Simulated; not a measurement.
# Ga9Ru3Tm3, PBE: a self-consistent calculation at fixed positions

Program: an electronic-structure code (development build), plane waves with its own PAW datasets. The cell is disordered. It was generated, and needn't be a real material.

## Input

Lengths are in Å, energies in eV and positions fractional. Keys for the starting density, mixing and convergence are left out.

```yaml
crystal:
  lattice:
    - [6.597515, 0.236854, 0.779801]
    - [0.034407, 5.330224, -0.478386]
    - [0.989524, -0.105044, 8.480095]
  atoms:
    - { symbol: Ga, position: [0.589309, 0.338843, 0.211119] }
    - { symbol: Ga, position: [0.980859, 0.258501, 0.644572] }
    - { symbol: Ga, position: [0.092894, 0.735517, 0.480584] }
    - { symbol: Ga, position: [0.748184, 0.568402, 0.565242] }
    - { symbol: Ga, position: [0.671247, 0.756895, 0.130539] }
    - { symbol: Ga, position: [0.316197, 0.447313, 0.593523] }
    - { symbol: Ga, position: [0.74617, 0.338122, 0.915068] }
    - { symbol: Ga, position: [0.479102, 0.565649, 0.818048] }
    - { symbol: Ga, position: [0.204572, 0.133387, 0.37304] }
    - { symbol: Ru, position: [0.929127, 0.084498, 0.199708] }
    - { symbol: Ru, position: [0.604114, 0.134669, 0.657221] }
    - { symbol: Ru, position: [0.48717, 0.805189, 0.434875] }
    - { symbol: Tm, position: [0.390539, 0.043317, 0.998381] }
    - { symbol: Tm, position: [0.946784, 0.823988, 0.827281] }
    - { symbol: Tm, position: [0.116621, 0.56662, 0.11275] }
kpoints:
  mp_grid: { grid: [3, 4, 2], shift: [0.5, 0.5, 0.5] }
magnetization:
  spin_polarized: false
scf:
  occupations: { method: fermi_dirac }
  lower_state_search: "off"
hamiltonian:
  pseudopotentials: { kind: paw }
  xc: pbe
basis:
  ecutwfc: 420
```

## Result

- Free energy: -90416.3369 eV per cell, -6027.7558 eV per atom (its zero depends on the PAW datasets)
- Energy extrapolated to zero smearing: -90415.7059 eV per cell
- Valence electrons: 234
- k-points at the start of the run: 12
- Spin: not polarised

Electrons near each atom are the smooth valence density's integral over a sphere (radii in Å: Ga 1.40, Ru 1.40, Tm 1.40). The spheres may overlap, only waves up to 11 Å⁻¹ are summed, and the values aren't ionic charges.

| Atom | Electrons |
|---|---|
| Ga 1 | 12.10 |
| Ga 2 | 12.36 |
| Ga 3 | 12.20 |
| Ga 4 | 12.22 |
| Ga 5 | 12.23 |
| Ga 6 | 12.26 |
| Ga 7 | 12.30 |
| Ga 8 | 12.30 |
| Ga 9 | 12.20 |
| Ru 10 | 15.01 |
| Ru 11 | 15.05 |
| Ru 12 | 15.03 |
| Tm 13 | 20.99 |
| Tm 14 | 20.97 |
| Tm 15 | 20.93 |

Long-wave Fourier components of the smooth valence density, as its integral over the cell times exp(-iG·r), in electrons:

| h k l | d, Å | Re | Im |
|---|---|---|---|
| 0 0 1 | 8.256 | 8.04 | 5.20 |
| 1 0 0 | 6.457 | -1.28 | 5.01 |
| 1 0 1 | 5.791 | -14.7 | 4.57 |
| 0 1 0 | 5.316 | -1.79 | 5.41 |
| 0 1 -1 | 4.713 | 7.09 | 8.46 |
| 1 0 -1 | 4.589 | 15.8 | 9.43 |
| 0 1 1 | 4.261 | 8.16 | -7.51 |
| 1 1 0 | 4.223 | 2.22 | 9.43 |
| 0 0 2 | 4.128 | 11.3 | -24.9 |
| 1 -1 0 | 3.995 | -2.85 | -12.9 |
| 1 -1 1 | 3.970 | -1.43 | -12.6 |
| 1 0 2 | 3.923 | -7.00 | -31.7 |
| 1 1 1 | 3.865 | -17.6 | 22.9 |
| 1 1 -1 | 3.663 | 7.92 | 2.81 |

This state isn't known to be the ground state.
